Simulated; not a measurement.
# B2Ru3La, r2SCAN: a self-consistent calculation at fixed positions

Program: an electronic-structure code (development build), plane waves with its own PAW datasets. The cell is disordered. It was generated, and needn't be a real material.

## Input

Lengths are in Å, energies in eV and positions fractional. Keys for the starting density, mixing and convergence are left out.

```yaml
crystal:
  lattice:
    - [5.104248, -0.410383, 0.029775]
    - [-0.903254, 4.701871, -0.92844]
    - [0.4798, -0.235926, 3.841545]
  atoms:
    - { symbol: B, position: [0.140732, 0.65549, 0.393047] }
    - { symbol: B, position: [0.472231, 0.302919, 0.063958] }
    - { symbol: Ru, position: [0.293263, 0.819541, 0.922725] }
    - { symbol: Ru, position: [0.71297, 0.486515, 0.642626] }
    - { symbol: Ru, position: [0.672845, 0.814749, 0.263297] }
    - { symbol: La, position: [0.147099, 0.20446, 0.585941] }
kpoints:
  mp_grid: { grid: [4, 4, 5], shift: [0.0, 0.0, 0.0] }
magnetization:
  spin_polarized: false
scf:
  occupations: { method: methfessel_paxton, width: 0.0272 }
  lower_state_search: "off"
hamiltonian:
  pseudopotentials: { kind: paw }
  xc: r2scan
basis:
  ecutwfc: 500
```

## Result

- Free energy: -24246.1388 eV per cell, -4041.0231 eV per atom (its zero depends on the PAW datasets)
- Energy extrapolated to zero smearing: -24246.1389 eV per cell
- Valence electrons: 65
- k-points at the start of the run: 42
- Spin: not polarised

Electrons near each atom are the smooth valence density's integral over a sphere (radii in Å: B 1.15, Ru 1.40, La 1.40). The spheres may overlap, only waves up to 11 Å⁻¹ are summed, and the values aren't ionic charges.

| Atom | Electrons |
|---|---|
| B 1 | 2.85 |
| B 2 | 2.77 |
| Ru 3 | 15.49 |
| Ru 4 | 15.35 |
| Ru 5 | 15.17 |
| La 6 | 8.67 |

Long-wave Fourier components of the smooth valence density, as the integral over the cell of the density times exp(-iG·r), in electrons:

| h k l | d, Å | Re | Im |
|---|---|---|---|
| 1 0 0 | 4.929 | -9.01 | 3.69 |
| 0 1 0 | 4.561 | -2.17 | 15.2 |
| 1 -1 0 | 3.833 | 1.99 | -4.24 |
| 0 0 1 | 3.726 | -2.54 | 3.93 |
| 0 1 -1 | 3.312 | 0.79 | 18.5 |
| 1 -1 1 | 3.103 | 3.06 | -5.28 |
| 1 0 1 | 3.074 | 1.90 | -8.82 |
| 1 1 0 | 3.010 | -1.10 | -16.9 |
| 1 0 -1 | 2.880 | -10.4 | -13.7 |
| 0 1 1 | 2.591 | 13.8 | 0.26 |
| 1 1 -1 | 2.493 | -3.91 | -9.34 |
| 2 0 0 | 2.465 | -18.1 | -9.06 |
| 2 -1 0 | 2.422 | 1.25 | 11.9 |
| 1 -1 -1 | 2.381 | -19.9 | 7.35 |

This state isn't known to be the ground state.
